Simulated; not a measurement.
# Ta6Cd2, a composed functional +U: a self-consistent calculation at fixed positions

Program: an electronic-structure code (development build), plane waves with its own PAW datasets. The cell is a known structure type with other elements put in, at an estimated volume. It was generated, and needn't be a real material.

## Input

Lengths are in Å, energies in eV and positions fractional. Keys for the starting density, mixing and convergence are left out.

```yaml
crystal:
  lattice:
    - [0.0, 0.0, 6.450581]
    - [5.194007, -3.677963, 3.22529]
    - [5.194007, 3.677963, -3.22529]
  atoms:
    - { symbol: Ta, position: [0.5, 0.0, 0.5] }
    - { symbol: Ta, position: [0.0, 0.0, 0.5] }
    - { symbol: Ta, position: [0.5, 0.5, 0.0] }
    - { symbol: Ta, position: [0.0, 0.5, 0.0] }
    - { symbol: Cd, position: [0.5, 0.0, 0.0] }
    - { symbol: Ta, position: [0.5, 0.5, 0.5] }
    - { symbol: Ta, position: [0.0, 0.5, 0.5] }
    - { symbol: Cd, position: [0.0, 0.0, 0.0] }
kpoints:
  mp_grid: { grid: [4, 3, 3], shift: [0.5, 0.0, 0.0] }
magnetization:
  spin_polarized: false
scf:
  occupations: { method: fermi_dirac }
  lower_state_search: "off"
hamiltonian:
  pseudopotentials: { kind: paw }
  xc: { exchange: r2scan, correlation: pbe }
  hubbard:
    projectors: all-electron-ortho-atomic
    sites: [{ species: Cd, l: d, u_eff: 5.86 }]
basis:
  ecutwfc: 500
```

## Result

- Free energy: -76171.0681 eV per cell, -9521.3835 eV per atom (its zero depends on the PAW datasets)
- Energy extrapolated to zero smearing: -76170.8667 eV per cell
- Valence electrons: 118
- k-points at the start of the run: 12
- Spin: not polarised

Electrons near each atom are the smooth valence density's integral over a sphere (radii in Å: Ta 1.40, Cd 1.40). The spheres may overlap, only waves up to 11 Å⁻¹ are summed, and the values aren't ionic charges.

| Atom | Electrons |
|---|---|
| Ta 1 | 10.53 |
| Ta 2 | 10.53 |
| Ta 3 | 10.53 |
| Ta 4 | 10.53 |
| Cd 5 | 18.53 |
| Ta 6 | 10.52 |
| Ta 7 | 10.52 |
| Cd 8 | 18.53 |

Eigenvalues of the Hubbard occupation matrices (for one spin):

- Cd 5 4d: 1.00 1.00 1.00 1.00 1.00
- Cd 8 4d: 1.00 1.00 1.00 1.00 1.00

Long-wave Fourier components of the smooth valence density, as its integral over the cell times exp(-iG·r), in electrons:

| h k l | d, Å | Re | Im |
|---|---|---|---|
| 0 1 0 | 6.003 | 14.3 | 0.00 |
| 0 0 1 | 6.003 | 14.3 | 0.00 |
| 0 1 1 | 5.194 | 14.4 | 0.00 |
| 0 1 -1 | 3.678 | 14.6 | 0.00 |
| 2 1 -1 | 3.225 | 14.6 | 0.00 |
| 0 2 1 | 3.133 | 14.5 | 0.00 |
| 0 1 2 | 3.133 | 14.5 | 0.00 |
| 0 2 0 | 3.002 | 65.2 | 0.00 |
| 0 0 2 | 3.002 | 65.2 | 0.00 |
| 2 0 -1 | 2.841 | 14.2 | 0.00 |
| 2 1 0 | 2.841 | 14.2 | 0.00 |
| 2 1 -2 | 2.841 | 14.2 | 0.00 |
| 2 2 -1 | 2.841 | 14.2 | 0.00 |
| 2 0 -2 | 2.740 | 58.8 | 0.00 |

This state isn't known to be the ground state.
